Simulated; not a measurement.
# Al2N2, r2SCAN: a self-consistent calculation at fixed positions

Program: an electronic-structure code (development build), plane waves with its own PAW datasets. The cell matches entry 7234258 of the Crystallography Open Database, at 1.029 times its volume per atom.

## Input

Lengths are in Å, energies in eV and positions fractional. Keys for the starting density, mixing and convergence are left out.

```yaml
crystal:
  lattice:
    - [3.11094164, 0.0, 0.0]
    - [-1.55547082, 2.69415018, 0.0]
    - [0.0, 0.0, 5.07989204]
  atoms:
    - { symbol: Al, position: [0.3333, 0.6667, 0.0] }
    - { symbol: Al, position: [0.6666, 0.3333, 0.5] }
    - { symbol: "N", position: [0.3333, 0.6667, 0.382] }
    - { symbol: "N", position: [0.6666, 0.3333, 0.882] }
kpoints:
  mp_grid: { grid: [7, 7, 4], shift: [0.0, 0.0, 0.5] }
magnetization:
  spin_polarized: false
scf:
  occupations: { method: fermi_dirac }
  lower_state_search: "off"
hamiltonian:
  pseudopotentials: { kind: paw }
  xc: r2scan
basis:
  ecutwfc: 500
```

## Result

- Free energy: -1856.9443 eV per cell, -464.2361 eV per atom (its zero depends on the PAW datasets)
- Energy extrapolated to zero smearing: -1856.9443 eV per cell
- Valence electrons: 16
- k-points at the start of the run: 32
- Spin: not polarised

Electrons near each atom are the smooth valence density's integral over a sphere (radii in Å: Al 1.40, N 1.02). The spheres may overlap, only waves up to 11 Å⁻¹ are summed, and the values aren't ionic charges.

| Atom | Electrons |
|---|---|
| Al 1 | 3.34 |
| Al 2 | 3.34 |
| N 3 | 5.19 |
| N 4 | 5.19 |

Long-wave Fourier components of the smooth valence density, as its integral over the cell times exp(-iG·r), in electrons:

| h k l | d, Å | Re | Im |
|---|---|---|---|
| 1 0 0 | 2.694 | -3.59 | 0.00 |
| 1 -1 0 | 2.694 | -3.59 | 0.00 |
| 0 1 0 | 2.694 | -3.59 | 0.00 |
| 0 0 2 | 2.540 | 0.91 | 6.20 |
| 1 0 1 | 2.380 | -3.33 | 3.47 |
| 1 0 -1 | 2.380 | 3.33 | 3.47 |
| 1 -1 1 | 2.380 | 3.33 | -3.47 |
| 1 -1 -1 | 2.380 | -3.33 | -3.47 |
| 0 1 1 | 2.380 | 3.33 | -3.47 |
| 0 1 -1 | 2.380 | -3.33 | -3.47 |
| 1 0 2 | 1.848 | -0.09 | -1.75 |
| 1 0 -2 | 1.848 | -0.09 | 1.75 |
| 1 -1 2 | 1.848 | -0.09 | -1.75 |
| 1 -1 -2 | 1.848 | -0.09 | 1.75 |

This state isn't known to be the ground state.
